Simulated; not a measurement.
# Pt, a composed functional: a self-consistent calculation at fixed positions

Program: an electronic-structure code (development build), plane waves with its own PAW datasets. The system is an isolated atom, molecule or cluster in a periodic box.

## Input

Lengths are in Å, energies in eV and positions fractional. Keys for the starting density, mixing and convergence are left out.

```yaml
crystal:
  lattice:
    - [11.958644, 0.0, 0.0]
    - [0.0, 9.707656, 0.0]
    - [0.0, 0.0, 8.476534]
  atoms:
    - { symbol: Pt, position: [0.406005, 0.515123, 0.299558] }
kpoints:
  mp_grid: { grid: [1, 1, 1], shift: [0.0, 0.0, 0.0] }
magnetization:
  spin_polarized: false
scf:
  occupations: { method: methfessel_paxton, width: 0.0603 }
  lower_state_search: "off"
hamiltonian:
  pseudopotentials: { kind: paw }
  xc: { exchange: r2scan, correlation: pbesol }
basis:
  ecutwfc: 500
```

## Result

- Free energy: -12543.7582 eV per cell, -12543.7582 eV per atom (its zero depends on the PAW datasets)
- Energy extrapolated to zero smearing: -12543.7613 eV per cell
- Valence electrons: 18
- k-points at the start of the run: 1
- Spin: not polarised

Electrons near each atom are the smooth valence density's integral over a sphere (radii in Å: Pt 1.40). The spheres may overlap, only waves up to 11 Å⁻¹ are summed, and the values aren't ionic charges.

| Atom | Electrons |
|---|---|
| Pt 1 | 16.69 |

Long-wave Fourier components of the smooth valence density, as its integral over the cell times exp(-iG·r), in electrons:

| h k l | d, Å | Re | Im |
|---|---|---|---|
| 1 0 0 | 11.959 | -14.5 | -9.70 |
| 0 1 0 | 9.708 | -17.0 | 1.62 |
| 0 0 1 | 8.476 | -5.14 | -16.0 |
| 1 1 0 | 7.537 | 14.6 | 7.88 |
| 1 -1 0 | 7.537 | 12.8 | 10.5 |
| 1 0 1 | 6.915 | -4.48 | 15.6 |
| 1 0 -1 | 6.915 | 12.7 | -10.1 |
| 0 1 1 | 6.385 | 6.31 | 14.7 |
| 0 1 -1 | 6.385 | 3.43 | -15.6 |
| 2 0 0 | 5.979 | 6.01 | 14.6 |
| 1 1 1 | 5.632 | 2.84 | -15.2 |
| 1 1 -1 | 5.632 | -11.2 | 10.7 |
| 1 -1 1 | 5.632 | 5.66 | -14.4 |
| 1 -1 -1 | 5.632 | -13.0 | 8.41 |

This state isn't known to be the ground state.
